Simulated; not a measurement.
# YHg2Mn3, a composed functional: a self-consistent calculation at fixed positions

Program: an electronic-structure code (development build), plane waves with its own PAW datasets. The cell is a known structure type with other elements put in, at an estimated volume. It was generated, and needn't be a real material.

## Input

Lengths are in Å, energies in eV and positions fractional. Keys for the starting density, mixing and convergence are left out.

```yaml
crystal:
  lattice:
    - [6.17966735, 0.0, 0.0]
    - [-3.08983318, 5.35175451, 0.0]
    - [0.0, 0.0, 3.41398113]
  atoms:
    - { symbol: "Y", position: [0.0, 0.0, 0.0] }
    - { symbol: Hg, position: [0.3333, 0.6667, 0.0] }
    - { symbol: Hg, position: [0.6666, 0.3333, 0.0] }
    - { symbol: Mn, position: [0.5, 0.0, 0.5], spin: 4.5 }
    - { symbol: Mn, position: [0.5, 0.5, 0.5], spin: 4.5 }
    - { symbol: Mn, position: [0.0, 0.5, 0.5], spin: 4.5 }
kpoints:
  mp_grid: { grid: [2, 2, 3], shift: [0, 0, 0] }
magnetization:
  spin_polarized: true
scf:
  occupations: { method: fermi_dirac }
hamiltonian:
  pseudopotentials: { kind: paw }
  xc:
    exchange: pbe
    correlation: pbe
    exx: { coeff: 0.234, omega: 0.21 }
basis:
  ecutwfc: 420
```

## Result

The hybrid ran on the mesh above. Its free energy and density were then corrected to a 4×4×5 mesh, by adding the change that a PBE run showed between the two meshes.

- Free energy: -43175.6021 eV per cell, -7195.9337 eV per atom (its zero depends on the PAW datasets)
- Valence electrons: 96
- k-points at the start of the run: 6
- Spin: collinear
- Total spin moment of the cell: about 12.3 μB

Electrons near each atom are the smooth valence density's integral over a sphere (radii in Å: Y 1.40, Hg 1.40, Mn 1.40). The spheres may overlap, only waves up to 11 Å⁻¹ are summed, and the values aren't ionic charges. The spin moments are the program's own, from other spheres that don't overlap.

| Atom | Electrons | Spin moment, μB |
|---|---|---|
| Y 1 | 8.72 | -0.29 |
| Hg 2 | 19.20 | 0.06 |
| Hg 3 | 19.20 | 0.06 |
| Mn 4 | 14.53 | 4.01 |
| Mn 5 | 14.52 | 4.01 |
| Mn 6 | 14.52 | 4.01 |

Long-wave Fourier components of the smooth valence density, as its integral over the cell times exp(-iG·r), in electrons:

| h k l | d, Å | Re | Im |
|---|---|---|---|
| 0 1 0 | 5.352 | -21.9 | 0.00 |
| 1 0 0 | 5.352 | -21.9 | -0.01 |
| 1 -1 0 | 5.352 | -21.9 | -0.01 |
| 0 0 1 | 3.414 | 0.09 | 0.00 |
| 1 1 0 | 3.090 | 20.4 | 0.01 |
| 1 -2 0 | 3.090 | 20.4 | 0.01 |
| 2 -1 0 | 3.090 | 20.4 | 0.02 |
| 0 1 1 | 2.878 | 3.03 | 0.00 |
| 0 1 -1 | 2.878 | 3.03 | 0.00 |
| 1 0 1 | 2.878 | 3.02 | 0.00 |
| 1 0 -1 | 2.878 | 3.02 | 0.00 |
| 1 -1 1 | 2.878 | 3.02 | 0.00 |
| 1 -1 -1 | 2.878 | 3.02 | 0.00 |
| 0 2 0 | 2.676 | 22.0 | 0.00 |

This state isn't known to be the ground state.
